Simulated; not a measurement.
# O8BaAsFe4, PBE +U: a self-consistent calculation at fixed positions

Program: an electronic-structure code (development build), plane waves with its own PAW datasets. The cell is a known structure type with other elements put in, then strained and with its atoms displaced. It was generated, and needn't be a real material.

## Input

Lengths are in Å, energies in eV and positions fractional. Keys for the starting density, mixing and convergence are left out.

```yaml
crystal:
  lattice:
    - [5.38966, 0.021161, 0.009638]
    - [-2.676504, 4.623066, -0.00387]
    - [0.014366, 0.001633, 8.018282]
  atoms:
    - { symbol: O, position: [0.320563, 0.657284, 0.996276] }
    - { symbol: O, position: [0.654287, 0.337767, 0.010872] }
    - { symbol: Ba, position: [0.989242, 0.989675, 0.984356] }
    - { symbol: O, position: [0.335381, 0.990394, 0.29904] }
    - { symbol: O, position: [0.000492, 0.359426, 0.29532] }
    - { symbol: O, position: [0.658918, 0.651646, 0.294564] }
    - { symbol: O, position: [0.984635, 0.64438, 0.695346] }
    - { symbol: O, position: [0.647519, 0.994152, 0.707312] }
    - { symbol: O, position: [0.355459, 0.361395, 0.699453] }
    - { symbol: As, position: [0.013337, 0.002446, 0.508638] }
    - { symbol: Fe, position: [0.348272, 0.681808, 0.222202] }
    - { symbol: Fe, position: [0.331923, 0.663575, 0.768727] }
    - { symbol: Fe, position: [0.658285, 0.33073, 0.780103] }
    - { symbol: Fe, position: [0.672619, 0.335133, 0.225531] }
kpoints:
  mp_grid: { grid: [4, 4, 3], shift: [0.5, 0.0, 0.0] }
magnetization:
  spin_polarized: true
scf:
  occupations: { method: fermi_dirac }
hamiltonian:
  pseudopotentials: { kind: paw }
  xc: pbe
  hubbard:
    projectors: all-electron-ortho-atomic
    sites: [{ species: Fe, l: d, u: 5.69, j: 0.47 }]
basis:
  ecutwfc: 420
```

## Result

- Free energy: -33255.2434 eV per cell, -2375.3745 eV per atom (its zero depends on the PAW datasets)
- Energy extrapolated to zero smearing: -33255.2371 eV per cell
- Valence electrons: 137
- k-points at the start of the run: 24
- Spin: collinear
- Total spin moment of the cell: about 1.0 μB

Electrons near each atom are the smooth valence density's integral over a sphere (radii in Å: O 0.95, Ba 1.40, As 1.40, Fe 1.40). The spheres may overlap, only waves up to 11 Å⁻¹ are summed, and the values aren't ionic charges. The spin moments are the program's own, from other spheres that don't overlap.

| Atom | Electrons | Spin moment, μB |
|---|---|---|
| O 1 | 5.74 | -0.01 |
| O 2 | 5.79 | 0.12 |
| Ba 3 | 7.33 | 0.00 |
| O 4 | 5.70 | -0.04 |
| O 5 | 5.70 | 0.01 |
| O 6 | 5.71 | 0.01 |
| O 7 | 5.67 | 0.06 |
| O 8 | 5.71 | 0.10 |
| O 9 | 5.74 | 0.09 |
| As 10 | 13.21 | 0.05 |
| Fe 11 | 16.58 | -3.52 |
| Fe 12 | 16.73 | 3.48 |
| Fe 13 | 16.64 | -3.03 |
| Fe 14 | 16.90 | 3.42 |

Long-wave Fourier components of the smooth valence density, as its integral over the cell times exp(-iG·r), in electrons:

| h k l | d, Å | Re | Im |
|---|---|---|---|
| 0 0 1 | 8.018 | 5.19 | 1.29 |
| 1 0 0 | 4.675 | -16.7 | 0.06 |
| 1 -1 0 | 4.643 | -15.2 | -1.67 |
| 0 1 0 | 4.633 | -16.2 | 1.30 |
| 1 0 1 | 4.044 | -14.3 | 2.05 |
| 1 0 -1 | 4.033 | -16.5 | 1.35 |
| 1 -1 1 | 4.023 | -15.3 | 2.75 |
| 1 -1 -1 | 4.013 | -13.8 | -1.93 |
| 0 1 1 | 4.013 | -14.2 | -0.23 |
| 0 1 -1 | 4.011 | -15.4 | -0.57 |
| 0 0 2 | 4.009 | -47.2 | -1.65 |
| 1 0 2 | 3.048 | 31.7 | -1.64 |
| 1 -1 2 | 3.039 | 32.2 | -1.43 |
| 1 0 -2 | 3.038 | 32.8 | -1.95 |

This state isn't known to be the ground state.
